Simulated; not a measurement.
# Sn2Ag2Hg2, r2SCAN: a self-consistent calculation at fixed positions

Program: an electronic-structure code (development build), plane waves with its own PAW datasets. The cell is a known structure type with other elements put in, at an estimated volume. It was generated, and needn't be a real material.

## Input

Lengths are in Å, energies in eV and positions fractional. Keys for the starting density, mixing and convergence are left out.

```yaml
crystal:
  lattice:
    - [2.282637, 3.95364, 0.0]
    - [-2.282637, 3.95364, 0.0]
    - [0.0, 0.0, 9.562883]
  atoms:
    - { symbol: Sn, position: [0.3333, 0.3334, 0.25] }
    - { symbol: Sn, position: [0.6666, 0.6667, 0.75] }
    - { symbol: Ag, position: [0.0, 0.0, 0.0] }
    - { symbol: Ag, position: [0.0, 0.0, 0.5] }
    - { symbol: Hg, position: [0.3333, 0.3334, 0.75] }
    - { symbol: Hg, position: [0.6666, 0.6667, 0.25] }
kpoints:
  mp_grid: { grid: [5, 5, 2], shift: [0.0, 0.0, 0.5] }
magnetization:
  spin_polarized: false
scf:
  occupations: { method: fermi_dirac, width: 0.018 }
  lower_state_search: "off"
hamiltonian:
  pseudopotentials: { kind: paw }
  xc: r2scan
basis:
  ecutwfc: 500
```

## Result

- Free energy: -54937.3907 eV per cell, -9156.2318 eV per atom (its zero depends on the PAW datasets)
- Energy extrapolated to zero smearing: -54937.3876 eV per cell
- Valence electrons: 106
- k-points at the start of the run: 9
- Spin: not polarised

Electrons near each atom are the smooth valence density's integral over a sphere (radii in Å: Sn 1.40, Ag 1.40, Hg 1.40). The spheres may overlap, only waves up to 11 Å⁻¹ are summed, and the values aren't ionic charges.

| Atom | Electrons |
|---|---|
| Sn 1 | 12.29 |
| Sn 2 | 12.29 |
| Ag 3 | 17.77 |
| Ag 4 | 17.77 |
| Hg 5 | 18.74 |
| Hg 6 | 18.74 |

Long-wave Fourier components of the smooth valence density, as its integral over the cell times exp(-iG·r), in electrons:

| h k l | d, Å | Re | Im |
|---|---|---|---|
| 0 0 2 | 4.781 | -22.7 | 0.00 |
| 0 1 0 | 3.954 | 4.70 | 0.01 |
| 1 0 0 | 3.954 | 4.70 | -0.01 |
| 1 1 0 | 3.954 | 4.71 | 0.00 |
| 0 1 1 | 3.654 | 8.56 | 0.00 |
| 0 1 -1 | 3.654 | -8.56 | 0.00 |
| 1 0 1 | 3.654 | 8.56 | 0.00 |
| 1 0 -1 | 3.654 | -8.56 | 0.00 |
| 1 1 1 | 3.654 | -8.57 | 0.00 |
| 1 1 -1 | 3.654 | 8.57 | 0.00 |
| 0 1 2 | 3.047 | 46.4 | -0.01 |
| 0 1 -2 | 3.047 | 46.4 | -0.01 |
| 1 0 2 | 3.047 | 46.4 | 0.01 |
| 1 0 -2 | 3.047 | 46.4 | 0.01 |

This state isn't known to be the ground state.
